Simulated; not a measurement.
# La2GeMgO6, HSE06: a self-consistent calculation at fixed positions

Program: an electronic-structure code (development build), plane waves with its own PAW datasets. The cell is strained, with displaced atoms. It was generated, and needn't be a real material.

## Input

Lengths are in Å, energies in eV and positions fractional. Keys for the starting density, mixing and convergence are left out.

```yaml
crystal:
  lattice:
    - [2.663504, 1.607409, 4.684703]
    - [-2.740916, 1.678382, 4.707305]
    - [0.022758, -3.131156, 4.640622]
  atoms:
    - { symbol: La, position: [0.732466, 0.766639, 0.750887] }
    - { symbol: Ge, position: [0.50563, 0.55456, 0.497301] }
    - { symbol: Mg, position: [0.014986, 0.003784, 0.001631] }
    - { symbol: O, position: [0.714972, 0.241666, 0.769421] }
    - { symbol: O, position: [0.802141, 0.67837, 0.270675] }
    - { symbol: O, position: [0.243318, 0.798107, 0.683558] }
    - { symbol: O, position: [0.19891, 0.330399, 0.726971] }
    - { symbol: O, position: [0.770303, 0.190975, 0.314943] }
    - { symbol: O, position: [0.323848, 0.745251, 0.165386] }
    - { symbol: La, position: [0.305205, 0.228762, 0.209477] }
kpoints:
  mp_grid: { grid: [2, 2, 2], shift: [0, 0, 0] }
magnetization:
  spin_polarized: false
scf:
  occupations: { method: fermi_dirac }
hamiltonian:
  pseudopotentials: { kind: paw }
  xc: hse06
basis:
  ecutwfc: 420
```

## Result

The hybrid ran on the mesh above. Its free energy and density were then corrected to a 4×4×4 mesh, by adding the change that a PBE run showed between the two meshes.

- Free energy: -22143.9795 eV per cell, -2214.3979 eV per atom (its zero depends on the PAW datasets)
- Valence electrons: 82
- k-points at the start of the run: 8
- Spin: not polarised

Electrons near each atom are the smooth valence density's integral over a sphere (radii in Å: La 1.40, Ge 1.40, Mg 1.40, O 0.95). The spheres may overlap, only waves up to 11 Å⁻¹ are summed, and the values aren't ionic charges.

| Atom | Electrons |
|---|---|
| La 1 | 8.21 |
| Ge 2 | 14.70 |
| Mg 3 | 10.07 |
| O 4 | 5.78 |
| O 5 | 5.84 |
| O 6 | 5.89 |
| O 7 | 5.71 |
| O 8 | 5.72 |
| O 9 | 5.80 |
| La 10 | 8.12 |

Long-wave Fourier components of the smooth valence density, as its integral over the cell times exp(-iG·r), in electrons:

| h k l | d, Å | Re | Im |
|---|---|---|---|
| 1 1 1 | 4.676 | -4.95 | 2.70 |
| 0 1 0 | 4.528 | -2.10 | 3.78 |
| 0 0 1 | 4.487 | -3.79 | 0.64 |
| 1 0 0 | 4.420 | -5.20 | 0.42 |
| 1 1 0 | 3.987 | 15.9 | -4.27 |
| 1 0 1 | 3.904 | 15.2 | -2.28 |
| 0 1 1 | 3.868 | 16.0 | -3.46 |
| 1 2 1 | 2.847 | 13.3 | -5.22 |
| 2 1 1 | 2.806 | 14.1 | -5.96 |
| 1 1 2 | 2.796 | 15.7 | -5.93 |
| 0 1 -1 | 2.773 | 13.5 | -2.27 |
| 1 0 -1 | 2.711 | 11.6 | -4.18 |
| 1 -1 0 | 2.701 | 11.7 | 3.49 |
| 2 2 1 | 2.443 | -1.25 | 3.95 |

This state isn't known to be the ground state.
